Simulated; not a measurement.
# CaI2, r2SCAN: a self-consistent calculation at fixed positions

Program: an electronic-structure code (development build), plane waves with its own PAW datasets. The cell is strained, with displaced atoms. It was generated, and needn't be a real material.

## Input

Lengths are in Å, energies in eV and positions fractional. Keys for the starting density, mixing and convergence are left out.

```yaml
crystal:
  lattice:
    - [2.249018, 3.831858, -0.000983]
    - [-2.207181, 3.807703, -0.001307]
    - [0.000502, -0.002054, 7.097578]
  atoms:
    - { symbol: Ca, position: [0.04927, 0.937729, 0.960648] }
    - { symbol: I, position: [0.303122, 0.368457, 0.264821] }
    - { symbol: I, position: [0.686654, 0.68065, 0.785589] }
kpoints:
  mp_grid: { grid: [5, 5, 3], shift: [0.5, 0.0, 0.0] }
magnetization:
  spin_polarized: false
scf:
  occupations: { method: fermi_dirac }
  lower_state_search: "off"
hamiltonian:
  pseudopotentials: { kind: paw }
  xc: r2scan
basis:
  ecutwfc: 500
```

## Result

- Free energy: -16882.3998 eV per cell, -5627.4666 eV per atom (its zero depends on the PAW datasets)
- Energy extrapolated to zero smearing: -16882.3998 eV per cell
- Valence electrons: 44
- k-points at the start of the run: 38
- Spin: not polarised

Electrons near each atom are the smooth valence density's integral over a sphere (radii in Å: Ca 1.40, I 1.40). The spheres may overlap, only waves up to 11 Å⁻¹ are summed, and the values aren't ionic charges.

| Atom | Electrons |
|---|---|
| Ca 1 | 8.50 |
| I 2 | 15.11 |
| I 3 | 15.27 |

Long-wave Fourier components of the smooth valence density, as its integral over the cell times exp(-iG·r), in electrons:

| h k l | d, Å | Re | Im |
|---|---|---|---|
| 0 0 1 | 7.098 | 10.3 | 1.62 |
| 1 0 0 | 3.867 | -2.41 | -2.31 |
| 0 1 0 | 3.831 | -7.25 | 4.65 |
| 1 1 0 | 3.820 | -7.33 | 2.25 |
| 0 0 2 | 3.549 | -16.1 | 10.2 |
| 1 0 -1 | 3.396 | 25.2 | 0.61 |
| 1 0 1 | 3.396 | -15.1 | 2.28 |
| 0 1 -1 | 3.372 | 23.7 | 0.97 |
| 0 1 1 | 3.371 | -13.5 | 9.63 |
| 1 1 -1 | 3.364 | -13.0 | -1.66 |
| 1 1 1 | 3.363 | 22.3 | -2.82 |
| 1 0 -2 | 2.615 | 11.5 | -0.76 |
| 1 0 2 | 2.615 | 8.71 | -0.26 |
| 0 1 -2 | 2.604 | 16.6 | 1.26 |

This state isn't known to be the ground state.
